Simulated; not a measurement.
# Mn4Zr2, r2SCAN: a self-consistent calculation at fixed positions

Program: an electronic-structure code (development build), plane waves with its own PAW datasets. The cell is a known structure type with other elements put in, at an estimated volume. It was generated, and needn't be a real material.

## Input

Lengths are in Å, energies in eV and positions fractional. Keys for the starting density, mixing and convergence are left out.

```yaml
crystal:
  lattice:
    - [0.0, 3.429567, 3.429567]
    - [3.429567, 0.0, 3.429567]
    - [3.429567, 3.429567, 0.0]
  atoms:
    - { symbol: Mn, position: [0.625, 0.625, 0.625] }
    - { symbol: Mn, position: [0.125, 0.625, 0.625] }
    - { symbol: Mn, position: [0.625, 0.625, 0.125] }
    - { symbol: Mn, position: [0.625, 0.125, 0.625] }
    - { symbol: Zr, position: [0.0, 0.0, 0.0] }
    - { symbol: Zr, position: [0.25, 0.25, 0.25] }
kpoints:
  mp_grid: { grid: [5, 5, 5], shift: [0.0, 0.0, 0.0] }
magnetization:
  spin_polarized: false
scf:
  occupations: { method: cold, width: 0.0278 }
  lower_state_search: "off"
hamiltonian:
  pseudopotentials: { kind: paw }
  xc: r2scan
basis:
  ecutwfc: 500
```

## Result

- Free energy: -24005.0177 eV per cell, -4000.8363 eV per atom (its zero depends on the PAW datasets)
- Energy extrapolated to zero smearing: -24005.0176 eV per cell
- Valence electrons: 84
- k-points at the start of the run: 10
- Spin: not polarised

Electrons near each atom are the smooth valence density's integral over a sphere (radii in Å: Mn 1.40, Zr 1.40). The spheres may overlap, only waves up to 11 Å⁻¹ are summed, and the values aren't ionic charges.

| Atom | Electrons |
|---|---|
| Mn 1 | 15.20 |
| Mn 2 | 15.20 |
| Mn 3 | 15.20 |
| Mn 4 | 15.20 |
| Zr 5 | 10.31 |
| Zr 6 | 10.31 |

Long-wave Fourier components of the smooth valence density, as its integral over the cell times exp(-iG·r), in electrons:

| h k l | d, Å | Re | Im |
|---|---|---|---|
| 0 0 1 | 3.960 | -9.23 | 9.23 |
| 0 1 0 | 3.960 | -9.23 | 9.23 |
| 1 0 0 | 3.960 | -9.23 | 9.23 |
| 1 1 1 | 3.960 | -9.23 | -9.23 |
| 0 1 -1 | 2.425 | 8.79 | 0.00 |
| 1 0 -1 | 2.425 | 8.79 | 0.00 |
| 1 1 2 | 2.425 | 8.79 | 0.00 |
| 1 2 1 | 2.425 | 8.79 | 0.00 |
| 1 -1 0 | 2.425 | 8.79 | 0.00 |
| 2 1 1 | 2.425 | 8.79 | 0.00 |
| 0 1 2 | 2.068 | 14.2 | 14.2 |
| 0 2 1 | 2.068 | 14.2 | 14.2 |
| 1 0 2 | 2.068 | 14.2 | 14.2 |
| 1 1 -1 | 2.068 | 14.2 | -14.2 |

This state isn't known to be the ground state.
